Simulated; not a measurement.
# C2H2Sr, a composed functional: a self-consistent calculation at fixed positions

Program: an electronic-structure code (development build), plane waves with its own PAW datasets. The cell is a known structure type with other elements put in, then strained and with its atoms displaced. It was generated, and needn't be a real material.

## Input

Lengths are in Å, energies in eV and positions fractional. Keys for the starting density, mixing and convergence are left out.

```yaml
crystal:
  lattice:
    - [1.852067, 3.377015, 0.033522]
    - [-2.154461, 3.551603, 0.100546]
    - [-0.07169, 0.082792, 3.950385]
  atoms:
    - { symbol: C, position: [0.351808, 0.327767, 0.475277] }
    - { symbol: C, position: [0.663234, 0.685721, 0.544965] }
    - { symbol: H, position: [0.330135, 0.34743, 0.093722] }
    - { symbol: H, position: [0.672114, 0.665289, 0.918714] }
    - { symbol: Sr, position: [0.000687, 0.994459, 0.981513] }
kpoints:
  mp_grid: { grid: [5, 5, 5], shift: [0.5, 0.5, 0.5] }
magnetization:
  spin_polarized: false
scf:
  occupations: { method: fermi_dirac }
  lower_state_search: "off"
hamiltonian:
  pseudopotentials: { kind: paw }
  xc:
    exchange: { pbe: { weight: 1.0, kappa: 1.131, mu: 0.18 } }
    correlation: lda
basis:
  ecutwfc: 420
```

## Result

- Free energy: -4102.2826 eV per cell, -820.4565 eV per atom (its zero depends on the PAW datasets)
- Energy extrapolated to zero smearing: -4102.2636 eV per cell
- Valence electrons: 20
- k-points at the start of the run: 63
- Spin: not polarised

Electrons near each atom are the smooth valence density's integral over a sphere (radii in Å: C 1.06, H 0.66, Sr 1.40). The spheres may overlap, only waves up to 11 Å⁻¹ are summed, and the values aren't ionic charges.

| Atom | Electrons |
|---|---|
| C 1 | 3.29 |
| C 2 | 3.32 |
| H 3 | 0.67 |
| H 4 | 0.68 |
| Sr 5 | 8.12 |

Long-wave Fourier components of the smooth valence density, as its integral over the cell times exp(-iG·r), in electrons:

| h k l | d, Å | Re | Im |
|---|---|---|---|
| 0 0 1 | 3.946 | 1.60 | 1.03 |
| 0 1 0 | 3.594 | 2.44 | 0.34 |
| 1 1 0 | 3.453 | 2.02 | 0.44 |
| 1 0 0 | 3.335 | 1.65 | 0.12 |
| 0 1 1 | 2.724 | 3.95 | 0.60 |
| 1 1 1 | 2.649 | 6.56 | 0.18 |
| 0 1 -1 | 2.595 | 6.06 | -0.28 |
| 1 0 -1 | 2.558 | 6.43 | -0.42 |
| 1 1 -1 | 2.551 | 3.91 | -0.33 |
| 1 0 1 | 2.537 | 4.09 | 0.29 |
| 1 2 0 | 2.073 | 5.83 | -0.23 |
| 1 -1 0 | 1.997 | 5.34 | -0.07 |
| 0 0 2 | 1.973 | 4.53 | 0.22 |
| 2 1 0 | 1.924 | 4.83 | -0.26 |

This state isn't known to be the ground state.
